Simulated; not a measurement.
# Si3Mo2Sb, r2SCAN: a self-consistent calculation at fixed positions

Program: an electronic-structure code (development build), plane waves with its own PAW datasets. The cell is a crystal's, with a point defect. It was generated, and needn't be a real material.

## Input

Lengths are in Å, energies in eV and positions fractional. Keys for the starting density, mixing and convergence are left out.

```yaml
crystal:
  lattice:
    - [0.03376, 3.352432, -0.077751]
    - [4.527833, -1.628627, -0.042099]
    - [-0.707239, 1.821821, -6.760069]
  atoms:
    - { symbol: Si, position: [0.103295, 0.255982, 0.975943] }
    - { symbol: Si, position: [0.851662, 0.715989, 0.036832] }
    - { symbol: Mo, position: [0.793257, 0.365062, 0.743512] }
    - { symbol: Mo, position: [0.149959, 0.57683, 0.297033] }
    - { symbol: Sb, position: [0.576647, 0.800496, 0.618614] }
    - { symbol: Si, position: [0.437888, 0.197618, 0.386213] }
kpoints:
  mp_grid: { grid: [6, 4, 3], shift: [0.5, 0.5, 0.5] }
magnetization:
  spin_polarized: false
scf:
  occupations: { method: fermi_dirac }
  lower_state_search: "off"
hamiltonian:
  pseudopotentials: { kind: paw }
  xc: r2scan
basis:
  ecutwfc: 500
```

## Result

- Free energy: -18350.4918 eV per cell, -3058.4153 eV per atom (its zero depends on the PAW datasets)
- Energy extrapolated to zero smearing: -18350.4317 eV per cell
- Valence electrons: 55
- k-points at the start of the run: 36
- Spin: not polarised

Electrons near each atom are the smooth valence density's integral over a sphere (radii in Å: Si 1.40, Mo 1.40, Sb 1.40). The spheres may overlap, only waves up to 11 Å⁻¹ are summed, and the values aren't ionic charges.

| Atom | Electrons |
|---|---|
| Si 1 | 3.75 |
| Si 2 | 3.56 |
| Mo 3 | 13.00 |
| Mo 4 | 12.86 |
| Sb 5 | 13.32 |
| Si 6 | 3.33 |

Long-wave Fourier components of the smooth valence density, as its integral over the cell times exp(-iG·r), in electrons:

| h k l | d, Å | Re | Im |
|---|---|---|---|
| 0 0 1 | 6.728 | -9.98 | 7.19 |
| 0 1 0 | 4.526 | -12.7 | 5.66 |
| 0 1 -1 | 3.923 | -4.93 | -11.0 |
| 0 1 1 | 3.608 | 3.47 | -3.38 |
| 0 0 2 | 3.364 | -12.2 | -4.27 |
| 1 0 1 | 3.091 | -9.84 | -8.14 |
| 1 -1 1 | 3.086 | 2.29 | -5.99 |
| 1 0 0 | 3.075 | -0.65 | 5.26 |
| 1 -1 0 | 2.988 | -11.1 | 7.81 |
| 0 1 -2 | 2.825 | 2.84 | 8.56 |
| 1 -1 2 | 2.652 | 18.1 | -3.15 |
| 1 0 2 | 2.601 | 2.76 | 6.81 |
| 0 1 2 | 2.590 | 15.5 | -2.27 |
| 1 0 -1 | 2.573 | 18.6 | 5.10 |

This state isn't known to be the ground state.
